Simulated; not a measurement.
# Br2, PBE: a self-consistent calculation at fixed positions

Program: an electronic-structure code (development build), plane waves with its own PAW datasets. The system is an isolated atom, molecule or cluster in a periodic box.

## Input

Lengths are in Å, energies in eV and positions fractional. Keys for the starting density, mixing and convergence are left out.

```yaml
crystal:
  lattice:
    - [8.050054, 0.0, 0.0]
    - [0.0, 7.91884, 0.0]
    - [0.0, 0.0, 7.106]
  atoms:
    - { symbol: Br, position: [0.470145, 0.359843, 0.916617] }
    - { symbol: Br, position: [0.575435, 0.539103, 0.717099] }
kpoints:
  mp_grid: { grid: [1, 1, 1], shift: [0.0, 0.0, 0.0] }
magnetization:
  spin_polarized: false
scf:
  occupations: { method: fermi_dirac }
  lower_state_search: "off"
hamiltonian:
  pseudopotentials: { kind: paw }
  xc: pbe
basis:
  ecutwfc: 420
```

## Result

- Free energy: -5565.9866 eV per cell, -2782.9933 eV per atom (its zero depends on the PAW datasets)
- Energy extrapolated to zero smearing: -5565.9866 eV per cell
- Valence electrons: 14
- k-points at the start of the run: 1
- Spin: not polarised

Electrons near each atom are the smooth valence density's integral over a sphere (radii in Å: Br 1.40). The spheres may overlap, only waves up to 11 Å⁻¹ are summed, and the values aren't ionic charges.

| Atom | Electrons |
|---|---|
| Br 1 | 6.13 |
| Br 2 | 6.13 |

Long-wave Fourier components of the smooth valence density, as its integral over the cell times exp(-iG·r), in electrons:

| h k l | d, Å | Re | Im |
|---|---|---|---|
| 1 0 0 | 8.050 | -11.5 | 1.66 |
| 0 1 0 | 7.919 | -9.87 | -3.24 |
| 0 0 1 | 7.106 | 3.93 | 8.80 |
| 1 1 0 | 5.645 | 6.73 | 1.18 |
| 1 -1 0 | 5.645 | 9.30 | -4.62 |
| 1 0 1 | 5.327 | -5.28 | -8.36 |
| 1 0 -1 | 5.327 | -1.66 | 5.86 |
| 0 1 1 | 5.289 | -1.05 | -10.2 |
| 0 1 -1 | 5.289 | -2.65 | 2.92 |
| 1 1 1 | 4.420 | 2.11 | 8.42 |
| 1 1 -1 | 4.420 | 0.24 | -0.36 |
| 1 -1 1 | 4.420 | 4.64 | 3.83 |
| 1 -1 -1 | 4.420 | -0.34 | -8.33 |
| 2 0 0 | 4.025 | 6.32 | -1.86 |

This state isn't known to be the ground state.
